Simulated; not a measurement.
# Cd4Te4Zn2, LDA: a self-consistent calculation at fixed positions

Program: an electronic-structure code (development build), plane waves with its own PAW datasets. The cell is a known structure type with other elements put in, at an estimated volume, with no exact symmetry. It was generated, and needn't be a real material.

## Input

Lengths are in Å, energies in eV and positions fractional. Keys for the starting density, mixing and convergence are left out.

```yaml
crystal:
  lattice:
    - [-0.294811, 0.03025922, 6.51516143]
    - [7.20454795, 0.13339554, -0.3288383]
    - [3.87697722, 6.70105307, -3.38979089]
  atoms:
    - { symbol: Cd, position: [0.190216, 0.165032, 0.32028] }
    - { symbol: Cd, position: [0.889771, 0.833867, 0.726101] }
    - { symbol: Cd, position: [0.348315, 0.467811, 0.723103] }
    - { symbol: Cd, position: [0.700924, 0.527078, 0.281129] }
    - { symbol: Te, position: [0.911012, 0.27996, 0.790019] }
    - { symbol: Te, position: [0.105095, 0.692847, 0.208102] }
    - { symbol: Te, position: [0.611032, 0.086873, 0.209004] }
    - { symbol: Te, position: [0.453304, 0.888583, 0.831986] }
    - { symbol: Zn, position: [0.256552, 0.004779, 0.990176] }
    - { symbol: Zn, position: [0.798394, 0.03369, 0.987619] }
kpoints:
  mp_grid: { grid: [3, 3, 3], shift: [0.5, 0.0, 0.5] }
magnetization:
  spin_polarized: false
scf:
  occupations: { method: fermi_dirac, width: 0.0347 }
  lower_state_search: "off"
hamiltonian:
  pseudopotentials: { kind: paw }
  xc: lda
basis:
  ecutwfc: 420
```

## Result

- Free energy: -66269.4714 eV per cell, -6626.9471 eV per atom (its zero depends on the PAW datasets)
- Energy extrapolated to zero smearing: -66269.4616 eV per cell
- Valence electrons: 168
- k-points at the start of the run: 14
- Spin: not polarised

Electrons near each atom are the smooth valence density's integral over a sphere (radii in Å: Cd 1.40, Te 1.40, Zn 1.40). The spheres may overlap, only waves up to 11 Å⁻¹ are summed, and the values aren't ionic charges.

| Atom | Electrons |
|---|---|
| Cd 1 | 18.54 |
| Cd 2 | 18.56 |
| Cd 3 | 18.57 |
| Cd 4 | 18.56 |
| Te 5 | 14.45 |
| Te 6 | 14.15 |
| Te 7 | 14.09 |
| Te 8 | 14.14 |
| Zn 9 | 11.55 |
| Zn 10 | 11.93 |

Long-wave Fourier components of the smooth valence density, as its integral over the cell times exp(-iG·r), in electrons:

| h k l | d, Å | Re | Im |
|---|---|---|---|
| 0 0 1 | 6.646 | 22.5 | 1.84 |
| 0 1 1 | 6.420 | 17.4 | 6.41 |
| 0 1 0 | 6.217 | 19.3 | -2.01 |
| 1 0 0 | 5.863 | 6.09 | 0.45 |
| 1 0 -1 | 5.808 | -4.06 | 1.39 |
| 1 -1 -1 | 5.050 | 14.9 | -2.87 |
| 1 1 0 | 4.612 | -2.26 | 2.39 |
| 1 -1 -2 | 4.055 | -8.48 | -1.05 |
| 1 -1 0 | 3.987 | 10.0 | -2.38 |
| 1 1 1 | 3.849 | -11.0 | 9.88 |
| 0 1 2 | 3.837 | 40.8 | 5.17 |
| 1 1 -1 | 3.731 | 20.6 | -8.66 |
| 0 1 -1 | 3.707 | 34.6 | 1.58 |
| 1 0 1 | 3.681 | -0.76 | 5.56 |

This state isn't known to be the ground state.
